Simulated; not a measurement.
# TlPd3, PBE: a self-consistent calculation at fixed positions

Program: an electronic-structure code (development build), plane waves with its own PAW datasets. The cell is a slab in vacuum. It was generated, and needn't be a real material.

## Input

Lengths are in Å, energies in eV and positions fractional. Keys for the starting density, mixing and convergence are left out.

```yaml
crystal:
  lattice:
    - [4.707167, 0.0, 0.0]
    - [-1.172409, 4.490824, 0.0]
    - [0.0, 0.0, 18.5059509]
  atoms:
    - { symbol: Tl, position: [0.330396, 0.590118, 0.54068829] }
    - { symbol: Pd, position: [0.910448, 0.646409, 0.45931171] }
    - { symbol: Pd, position: [0.338015, 0.147949, 0.46007733] }
    - { symbol: Pd, position: [0.883104, 0.097143, 0.53648895] }
kpoints:
  mp_grid: { grid: [4, 4, 1], shift: [0.0, 0.5, 0.0] }
magnetization:
  spin_polarized: true
  magnetic_field: -42.4
scf:
  occupations: { method: fermi_dirac, width: 0.0882 }
hamiltonian:
  pseudopotentials: { kind: paw }
  xc: pbe
efield:
  axis: 3
  dipole_correction: true
basis:
  ecutwfc: 420
```

## Result

- Free energy: -32359.6486 eV per cell, -8089.9121 eV per atom (its zero depends on the PAW datasets)
- Energy extrapolated to zero smearing: -32359.5869 eV per cell
- Valence electrons: 67
- k-points at the start of the run: 8
- Spin: collinear, with every site's spin moment under 0.01 μB

Electrons near each atom are the smooth valence density's integral over a sphere (radii in Å: Tl 1.40, Pd 1.40). The spheres may overlap, only waves up to 11 Å⁻¹ are summed, and the values aren't ionic charges.

| Atom | Electrons |
|---|---|
| Tl 1 | 11.39 |
| Pd 2 | 17.20 |
| Pd 3 | 17.22 |
| Pd 4 | 17.20 |

Long-wave Fourier components of the smooth valence density, as its integral over the cell times exp(-iG·r), in electrons:

| h k l | d, Å | Re | Im |
|---|---|---|---|
| 0 0 1 | 18.506 | -64.0 | -1.66 |
| 0 0 2 | 9.253 | 55.8 | 3.16 |
| 0 0 3 | 6.169 | -43.8 | -4.34 |
| 0 0 4 | 4.627 | 29.9 | 5.08 |
| 1 0 0 | 4.554 | 11.1 | -3.19 |
| 0 1 0 | 4.491 | 3.92 | -3.41 |
| 1 0 1 | 4.423 | -11.9 | 3.04 |
| 1 0 -1 | 4.423 | -9.44 | 2.88 |
| 0 1 1 | 4.364 | -3.22 | 4.13 |
| 0 1 -1 | 4.364 | -4.52 | 2.58 |
| 1 0 2 | 4.086 | 12.0 | -2.56 |
| 1 0 -2 | 4.086 | 7.11 | -2.13 |
| 0 1 2 | 4.040 | 2.44 | -4.70 |
| 0 1 -2 | 4.040 | 4.96 | -1.66 |

This state isn't known to be the ground state.
